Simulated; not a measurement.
# Ti2In4, a composed functional: a self-consistent calculation at fixed positions

Program: an electronic-structure code (development build), plane waves with its own PAW datasets. The cell is a known structure type with other elements put in, then strained and with its atoms displaced. It was generated, and needn't be a real material.

## Input

Lengths are in Å, energies in eV and positions fractional. Keys for the starting density, mixing and convergence are left out.

```yaml
crystal:
  lattice:
    - [-0.028388, -0.029632, 5.441122]
    - [3.222128, -3.361659, 2.721324]
    - [3.254853, 3.365996, -2.75612]
  atoms:
    - { symbol: Ti, position: [0.299707, 0.997014, 0.071625] }
    - { symbol: Ti, position: [0.779438, 0.966684, 0.036727] }
    - { symbol: In, position: [0.719327, 0.5152, 0.853026] }
    - { symbol: In, position: [0.188802, 0.206568, 0.501574] }
    - { symbol: In, position: [0.349526, 0.462734, 0.21702] }
    - { symbol: In, position: [0.871672, 0.772281, 0.458395] }
kpoints:
  mp_grid: { grid: [4, 4, 4], shift: [0.5, 0.5, 0.0] }
magnetization:
  spin_polarized: false
scf:
  occupations: { method: fermi_dirac }
  lower_state_search: "off"
hamiltonian:
  pseudopotentials: { kind: paw }
  xc: { exchange: r2scan, correlation: pbe }
basis:
  ecutwfc: 500
```

## Result

- Free energy: -27450.8016 eV per cell, -4575.1336 eV per atom (its zero depends on the PAW datasets)
- Energy extrapolated to zero smearing: -27450.7037 eV per cell
- Valence electrons: 76
- k-points at the start of the run: 32
- Spin: not polarised

Electrons near each atom are the smooth valence density's integral over a sphere (radii in Å: Ti 1.40, In 1.40). The spheres may overlap, only waves up to 11 Å⁻¹ are summed, and the values aren't ionic charges.

| Atom | Electrons |
|---|---|
| Ti 1 | 11.16 |
| Ti 2 | 11.14 |
| In 3 | 11.69 |
| In 4 | 11.68 |
| In 5 | 11.73 |
| In 6 | 11.76 |

Long-wave Fourier components of the smooth valence density, as its integral over the cell times exp(-iG·r), in electrons:

| h k l | d, Å | Re | Im |
|---|---|---|---|
| 0 0 1 | 4.659 | 6.28 | -10.7 |
| 0 1 0 | 4.653 | 3.20 | 1.06 |
| 1 1 -1 | 4.246 | -4.64 | -4.19 |
| 1 0 0 | 4.201 | 1.63 | -0.05 |
| 1 0 -1 | 4.188 | 1.81 | 4.01 |
| 1 1 0 | 4.144 | -11.8 | 1.39 |
| 0 1 -1 | 3.349 | 4.54 | 6.15 |
| 0 1 1 | 3.238 | 4.73 | -2.36 |
| 2 1 -1 | 2.720 | 11.5 | -7.07 |
| 1 1 -2 | 2.627 | -16.9 | -0.66 |
| 1 2 -1 | 2.614 | 21.2 | -1.24 |
| 1 -1 0 | 2.604 | 19.1 | -5.23 |
| 1 0 1 | 2.595 | -19.3 | 7.15 |
| 1 0 -2 | 2.586 | 22.8 | -0.54 |

This state isn't known to be the ground state.
